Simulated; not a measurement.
# PrTe, PBE: a self-consistent calculation at fixed positions

Program: an electronic-structure code (development build), plane waves with its own PAW datasets. The cell is a known structure type with other elements put in, then strained and with its atoms displaced. It was generated, and needn't be a real material.

## Input

Lengths are in Å, energies in eV and positions fractional. Keys for the starting density, mixing and convergence are left out.

```yaml
crystal:
  lattice:
    - [-0.000753, 3.141836, 3.127015]
    - [3.134601, 0.01514, 3.111122]
    - [3.149522, 3.140864, 0.000219]
  atoms:
    - { symbol: Pr, position: [0.998111, 0.972133, 0.060475] }
    - { symbol: Te, position: [0.473745, 0.483022, 0.526386] }
kpoints:
  mp_grid: { grid: [5, 5, 5], shift: [0.5, 0.5, 0.0] }
magnetization:
  spin_polarized: true
scf:
  occupations: { method: fermi_dirac }
hamiltonian:
  pseudopotentials: { kind: paw }
  xc: pbe
basis:
  ecutwfc: 420
```

## Result

- Free energy: -13917.4909 eV per cell, -6958.7454 eV per atom (its zero depends on the PAW datasets)
- Energy extrapolated to zero smearing: -13917.4131 eV per cell
- Valence electrons: 29
- k-points at the start of the run: 63
- Spin: collinear
- Total spin moment of the cell: about 2.5 μB

Electrons near each atom are the smooth valence density's integral over a sphere (radii in Å: Pr 1.40, Te 1.40). The spheres may overlap, only waves up to 11 Å⁻¹ are summed, and the values aren't ionic charges. The spin moments are the program's own, from other spheres that don't overlap.

| Atom | Electrons | Spin moment, μB |
|---|---|---|
| Pr 1 | 10.51 | 2.28 |
| Te 2 | 14.32 | -0.03 |

Long-wave Fourier components of the smooth valence density, as its integral over the cell times exp(-iG·r), in electrons:

| h k l | d, Å | Re | Im |
|---|---|---|---|
| 1 0 0 | 3.623 | -3.67 | -1.72 |
| 1 1 1 | 3.622 | -3.89 | -2.54 |
| 0 0 1 | 3.621 | -4.18 | -0.84 |
| 0 1 0 | 3.599 | -3.87 | 0.08 |
| 0 1 1 | 3.142 | 15.7 | -1.81 |
| 1 0 1 | 3.134 | 15.3 | -2.17 |
| 1 1 0 | 3.119 | 15.2 | 3.71 |
| 1 1 2 | 2.224 | 9.61 | -2.20 |
| 1 0 -1 | 2.219 | 9.50 | 3.47 |
| 2 1 1 | 2.216 | 9.79 | 1.24 |
| 1 -1 0 | 2.214 | 10.0 | -0.13 |
| 1 2 1 | 2.208 | 9.89 | 1.38 |
| 0 1 -1 | 2.205 | 9.27 | 3.53 |
| 0 1 2 | 1.897 | -3.59 | 0.03 |

This state isn't known to be the ground state. An open f shell has many self-consistent states, and a run often ends in a higher one.
